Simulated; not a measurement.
# BrAgPt2Ge2, r2SCAN: a self-consistent calculation at fixed positions

Program: an electronic-structure code (development build), plane waves with its own PAW datasets. The cell is a stack of two films. It was generated, and needn't be a real material.

## Input

Lengths are in Å, energies in eV and positions fractional. Keys for the starting density, mixing and convergence are left out.

```yaml
crystal:
  lattice:
    - [4.094303, -0.019453, 0.032402]
    - [-0.019278, 4.089721, -0.016168]
    - [0.057459, -0.028933, 7.191599]
  atoms:
    - { symbol: Br, position: [0.780079, 0.92923, 0.211257] }
    - { symbol: Ag, position: [0.279901, 0.422283, 0.186164] }
    - { symbol: Pt, position: [0.965202, 0.035887, 0.857536] }
    - { symbol: Pt, position: [0.009062, 0.543388, 0.585391] }
    - { symbol: Ge, position: [0.519732, 0.054162, 0.598095] }
    - { symbol: Ge, position: [0.499941, 0.517039, 0.862728] }
kpoints:
  mp_grid: { grid: [5, 5, 3], shift: [0.5, 0.5, 0.0] }
magnetization:
  spin_polarized: false
scf:
  occupations: { method: fermi_dirac }
  lower_state_search: "off"
hamiltonian:
  pseudopotentials: { kind: paw }
  xc: r2scan
basis:
  ecutwfc: 500
```

## Result

- Free energy: -44075.0649 eV per cell, -7345.8441 eV per atom (its zero depends on the PAW datasets)
- Energy extrapolated to zero smearing: -44075.0142 eV per cell
- Valence electrons: 90
- k-points at the start of the run: 38
- Spin: not polarised

Electrons near each atom are the smooth valence density's integral over a sphere (radii in Å: Br 1.40, Ag 1.40, Pt 1.40, Ge 1.40). The spheres may overlap, only waves up to 11 Å⁻¹ are summed, and the values aren't ionic charges.

| Atom | Electrons |
|---|---|
| Br 1 | 6.10 |
| Ag 2 | 17.97 |
| Pt 3 | 16.92 |
| Pt 4 | 16.80 |
| Ge 5 | 12.74 |
| Ge 6 | 12.81 |

Long-wave Fourier components of the smooth valence density, as its integral over the cell times exp(-iG·r), in electrons:

| h k l | d, Å | Re | Im |
|---|---|---|---|
| 0 0 1 | 7.191 | 2.30 | 16.5 |
| 1 0 0 | 4.094 | 2.65 | -7.01 |
| 0 1 0 | 4.090 | -9.84 | -7.12 |
| 0 0 2 | 3.595 | -7.96 | -10.2 |
| 1 0 1 | 3.582 | -14.1 | 0.42 |
| 0 1 -1 | 3.567 | 1.90 | -12.6 |
| 0 1 1 | 3.543 | -3.92 | 6.09 |
| 1 0 -1 | 3.534 | 9.38 | -6.91 |
| 1 -1 0 | 2.907 | 8.67 | 13.1 |
| 1 1 0 | 2.880 | -2.76 | 20.8 |
| 1 0 2 | 2.723 | -6.75 | 7.19 |
| 1 -1 1 | 2.711 | 38.3 | 6.34 |
| 0 1 -2 | 2.711 | 5.69 | -3.76 |
| 0 1 2 | 2.690 | 0.11 | 10.6 |

This state isn't known to be the ground state.
